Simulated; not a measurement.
# VCl2O2H4, r2SCAN: a self-consistent calculation at fixed positions

Program: an electronic-structure code (development build), plane waves with its own PAW datasets. The system is an isolated atom, molecule or cluster in a periodic box.

## Input

Lengths are in Å, energies in eV and positions fractional. Keys for the starting density, mixing and convergence are left out.

```yaml
crystal:
  lattice:
    - [12.008565, 0.0, 0.0]
    - [0.0, 12.008565, 0.0]
    - [0.0, 0.0, 12.008565]
  atoms:
    - { symbol: V, position: [0.5, 0.5, 0.5], spin: 2 }
    - { symbol: Cl, position: [0.619845443, 0.619845443, 0.619845443] }
    - { symbol: Cl, position: [0.619845443, 0.380154557, 0.380154557] }
    - { symbol: O, position: [0.390601858, 0.609398142, 0.390601858] }
    - { symbol: H, position: [0.336239118, 0.663760882, 0.415382794] }
    - { symbol: H, position: [0.389001569, 0.610998431, 0.309857892] }
    - { symbol: O, position: [0.390601858, 0.390601858, 0.609398142] }
    - { symbol: H, position: [0.389001569, 0.389001569, 0.690142108] }
    - { symbol: H, position: [0.336239118, 0.336239118, 0.584617206] }
kpoints:
  mp_grid: { grid: [1, 1, 1], shift: [0.0, 0.0, 0.0] }
magnetization:
  spin_polarized: true
scf:
  occupations: { method: fermi_dirac }
hamiltonian:
  pseudopotentials: { kind: paw }
  xc: r2scan
basis:
  ecutwfc: 500
```

## Result

- Free energy: -6287.5717 eV per cell, -698.6191 eV per atom (its zero depends on the PAW datasets)
- Energy extrapolated to zero smearing: -6287.5713 eV per cell
- Valence electrons: 43
- k-points at the start of the run: 1
- Spin: collinear
- Total spin moment of the cell: about 3.0 μB

Electrons near each atom are the smooth valence density's integral over a sphere (radii in Å: V 1.40, Cl 1.28, O 0.95, H 0.66). The spheres may overlap, only waves up to 11 Å⁻¹ are summed, and the values aren't ionic charges. The spin moments are the program's own, from other spheres that don't overlap.

| Atom | Electrons | Spin moment, μB |
|---|---|---|
| V 1 | 11.62 | 2.37 |
| Cl 2 | 6.18 | 0.01 |
| Cl 3 | 6.18 | 0.01 |
| O 4 | 6.01 | 0.00 |
| H 5 | 1.03 | 0.00 |
| H 6 | 1.03 | 0.00 |
| O 7 | 6.01 | 0.00 |
| H 8 | 1.03 | 0.00 |
| H 9 | 1.03 | 0.00 |

Long-wave Fourier components of the smooth valence density, as its integral over the cell times exp(-iG·r), in electrons:

| h k l | d, Å | Re | Im |
|---|---|---|---|
| 0 0 1 | 12.009 | -33.8 | 0.00 |
| 0 1 0 | 12.009 | -33.9 | 0.00 |
| 1 0 0 | 12.009 | -33.9 | -0.24 |
| 0 1 1 | 8.491 | 27.1 | 0.00 |
| 0 1 -1 | 8.491 | 27.3 | 0.00 |
| 1 0 1 | 8.491 | 27.2 | 0.54 |
| 1 0 -1 | 8.491 | 27.2 | 0.54 |
| 1 1 0 | 8.491 | 27.4 | 0.50 |
| 1 -1 0 | 8.491 | 27.4 | 0.50 |
| 1 1 1 | 6.933 | -22.6 | -8.72 |
| 1 1 -1 | 6.933 | -22.3 | 7.50 |
| 1 -1 1 | 6.933 | -22.3 | 7.50 |
| 1 -1 -1 | 6.933 | -22.6 | -8.72 |
| 0 0 2 | 6.004 | 13.8 | 0.00 |

This state isn't known to be the ground state.
